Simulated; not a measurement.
# NiIn, PBE: a self-consistent calculation at fixed positions

Program: an electronic-structure code (development build), plane waves with its own PAW datasets. The system is an isolated atom, molecule or cluster in a periodic box.

## Input

Lengths are in Å, energies in eV and positions fractional. Keys for the starting density, mixing and convergence are left out.

```yaml
crystal:
  lattice:
    - [11.251574, 0.0, 0.0]
    - [0.0, 6.902593, 0.0]
    - [0.0, 0.0, 8.738876]
  atoms:
    - { symbol: Ni, position: [0.349381, 0.510641, 0.62164] }
    - { symbol: In, position: [0.205376, 0.315239, 0.501154] }
kpoints:
  mp_grid: { grid: [1, 1, 1], shift: [0.0, 0.0, 0.0] }
magnetization:
  spin_polarized: false
scf:
  occupations: { method: fermi_dirac }
  lower_state_search: "off"
hamiltonian:
  pseudopotentials: { kind: paw }
  xc: pbe
basis:
  ecutwfc: 420
```

## Result

- Free energy: -11432.8269 eV per cell, -5716.4134 eV per atom (its zero depends on the PAW datasets)
- Energy extrapolated to zero smearing: -11432.6878 eV per cell
- Valence electrons: 31
- k-points at the start of the run: 1
- Spin: not polarised

Electrons near each atom are the smooth valence density's integral over a sphere (radii in Å: Ni 1.38, In 1.40). The spheres may overlap, only waves up to 11 Å⁻¹ are summed, and the values aren't ionic charges.

| Atom | Electrons |
|---|---|
| Ni 1 | 17.18 |
| In 2 | 11.37 |

Long-wave Fourier components of the smooth valence density, as its integral over the cell times exp(-iG·r), in electrons:

| h k l | d, Å | Re | Im |
|---|---|---|---|
| 1 0 0 | 11.252 | -6.89 | -26.1 |
| 0 0 1 | 8.739 | -24.5 | 12.1 |
| 0 1 0 | 6.903 | -21.5 | -9.39 |
| 1 0 1 | 6.902 | 13.6 | 14.0 |
| 1 0 -1 | 6.902 | -5.63 | 27.8 |
| 1 1 0 | 5.884 | -0.24 | 14.2 |
| 1 -1 0 | 5.884 | 17.3 | 21.1 |
| 2 0 0 | 5.626 | -14.3 | 9.88 |
| 0 1 1 | 5.417 | 15.4 | -2.34 |
| 0 1 -1 | 5.417 | 16.7 | 20.4 |
| 1 1 1 | 4.881 | -5.97 | -3.35 |
| 1 1 -1 | 4.881 | 11.4 | -17.2 |
| 1 -1 1 | 4.881 | -23.5 | -10.5 |
| 1 -1 -1 | 4.881 | -4.65 | -22.3 |

This state isn't known to be the ground state.
